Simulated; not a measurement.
# HoInAg2, HSE06: a self-consistent calculation at fixed positions

Program: an electronic-structure code (development build), plane waves with its own PAW datasets. The cell is strained, with displaced atoms. It was generated, and needn't be a real material.

## Input

Lengths are in Å, energies in eV and positions fractional. Keys for the starting density, mixing and convergence are left out.

```yaml
crystal:
  lattice:
    - [-0.022933, 3.280057, 3.288797]
    - [3.261977, -0.046569, 3.312433]
    - [3.342731, 3.384447, -0.127323]
  atoms:
    - { symbol: Ho, position: [0.98203, 0.005487, 0.004158], spin: 4.0 }
    - { symbol: In, position: [0.512495, 0.48747, 0.494394], spin: 0.0 }
    - { symbol: Ag, position: [0.233071, 0.26257, 0.252036], spin: 0.0 }
    - { symbol: Ag, position: [0.745149, 0.737289, 0.775654], spin: 0.0 }
kpoints:
  mp_grid: { grid: [3, 3, 3], shift: [0, 0, 0] }
magnetization:
  spin_polarized: true
scf:
  occupations: { method: fermi_dirac }
hamiltonian:
  pseudopotentials: { kind: paw }
  xc: hse06
basis:
  ecutwfc: 420
```

## Result

The hybrid ran on the mesh above. Its free energy and density were then corrected to a 5×5×5 mesh, by adding the change that a PBE run showed between the two meshes.

- Free energy: -32110.3677 eV per cell, -8027.5919 eV per atom (its zero depends on the PAW datasets)
- Valence electrons: 72
- k-points at the start of the run: 14
- Spin: collinear
- Total spin moment of the cell: about 4.2 μB

Electrons near each atom are the smooth valence density's integral over a sphere (radii in Å: Ho 1.40, In 1.40, Ag 1.40). The spheres may overlap, only waves up to 11 Å⁻¹ are summed, and the values aren't ionic charges. The spin moments are the program's own, from other spheres that don't overlap.

| Atom | Electrons | Spin moment, μB |
|---|---|---|
| Ho 1 | 18.90 | 4.09 |
| In 2 | 11.64 | 0.01 |
| Ag 3 | 18.32 | 0.02 |
| Ag 4 | 18.31 | 0.02 |

Long-wave Fourier components of the smooth valence density, as its integral over the cell times exp(-iG·r), in electrons:

| h k l | d, Å | Re | Im |
|---|---|---|---|
| 0 0 1 | 3.981 | 8.66 | -0.93 |
| 0 1 0 | 3.855 | 4.06 | -1.26 |
| 1 0 0 | 3.821 | 7.40 | 2.54 |
| 1 1 1 | 3.786 | 5.36 | 0.50 |
| 1 1 0 | 3.361 | -4.53 | -0.74 |
| 1 0 1 | 3.353 | -4.45 | 1.40 |
| 0 1 1 | 3.312 | -4.54 | 2.41 |
| 0 1 -1 | 2.428 | 38.0 | 1.99 |
| 1 0 -1 | 2.396 | 37.4 | 4.07 |
| 1 1 2 | 2.376 | 37.3 | -1.44 |
| 1 -1 0 | 2.337 | 36.5 | 2.05 |
| 1 2 1 | 2.324 | 36.6 | 0.49 |
| 2 1 1 | 2.322 | 36.4 | 2.53 |
| 1 1 -1 | 2.070 | 2.65 | 0.87 |

This state isn't known to be the ground state. A hybrid can settle in a wrong state on a partly filled d or f shell, so these values are doubtful.
